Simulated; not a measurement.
# Eu2N2Tl2C, LDA: a self-consistent calculation at fixed positions

Program: an electronic-structure code (development build), plane waves with its own PAW datasets. The cell is a known structure type with other elements put in, then strained and with its atoms displaced. It was generated, and needn't be a real material.

## Input

Lengths are in Å, energies in eV and positions fractional. Keys for the starting density, mixing and convergence are left out.

```yaml
crystal:
  lattice:
    - [-0.060775, 4.286623, -0.031785]
    - [4.793754, -2.212422, 0.107943]
    - [0.858791, 0.039297, -7.432959]
  atoms:
    - { symbol: Eu, position: [0.341541, 0.644654, 0.265861] }
    - { symbol: Eu, position: [0.674411, 0.337947, 0.713964] }
    - { symbol: "N", position: [0.157754, 0.257494, 0.544706] }
    - { symbol: "N", position: [0.846053, 0.768842, 0.457501] }
    - { symbol: Tl, position: [0.392293, 0.72753, 0.861128] }
    - { symbol: Tl, position: [0.610789, 0.272906, 0.149925] }
    - { symbol: C, position: [0.002016, 0.988785, 0.498119] }
kpoints:
  mp_grid: { grid: [5, 4, 3], shift: [0.0, 0.5, 0.5] }
magnetization:
  spin_polarized: false
scf:
  occupations: { method: cold, width: 0.1271 }
  lower_state_search: "off"
hamiltonian:
  pseudopotentials: { kind: paw }
  xc: lda
basis:
  ecutwfc: 420
```

## Result

- Free energy: -40403.3248 eV per cell, -5771.9035 eV per atom (its zero depends on the PAW datasets)
- Energy extrapolated to zero smearing: -40403.2162 eV per cell
- Valence electrons: 74
- k-points at the start of the run: 30
- Spin: not polarised

Electrons near each atom are the smooth valence density's integral over a sphere (radii in Å: Eu 1.40, N 1.02, Tl 1.40, C 1.06). The spheres may overlap, only waves up to 11 Å⁻¹ are summed, and the values aren't ionic charges.

| Atom | Electrons |
|---|---|
| Eu 1 | 14.83 |
| Eu 2 | 14.78 |
| N 3 | 5.05 |
| N 4 | 5.49 |
| Tl 5 | 11.41 |
| Tl 6 | 11.42 |
| C 7 | 5.20 |

Long-wave Fourier components of the smooth valence density, as its integral over the cell times exp(-iG·r), in electrons:

| h k l | d, Å | Re | Im |
|---|---|---|---|
| 0 0 1 | 7.448 | -3.21 | -0.79 |
| 0 1 0 | 4.741 | -14.3 | -0.68 |
| 0 1 1 | 4.185 | 5.16 | 2.84 |
| 1 -1 0 | 3.950 | -9.43 | 1.41 |
| 1 0 0 | 3.861 | -18.0 | 0.61 |
| 0 1 -1 | 3.836 | -9.71 | 0.60 |
| 0 0 2 | 3.724 | -16.1 | -2.51 |
| 1 -1 -1 | 3.529 | -19.7 | 3.02 |
| 1 0 1 | 3.503 | -21.3 | -0.18 |
| 1 -1 1 | 3.451 | -4.70 | -0.48 |
| 1 0 -1 | 3.358 | -3.48 | -2.57 |
| 0 1 2 | 3.075 | -8.89 | 2.49 |
| 0 1 -2 | 2.801 | 32.6 | -0.31 |
| 1 0 2 | 2.752 | 25.5 | 0.30 |

This state isn't known to be the ground state.
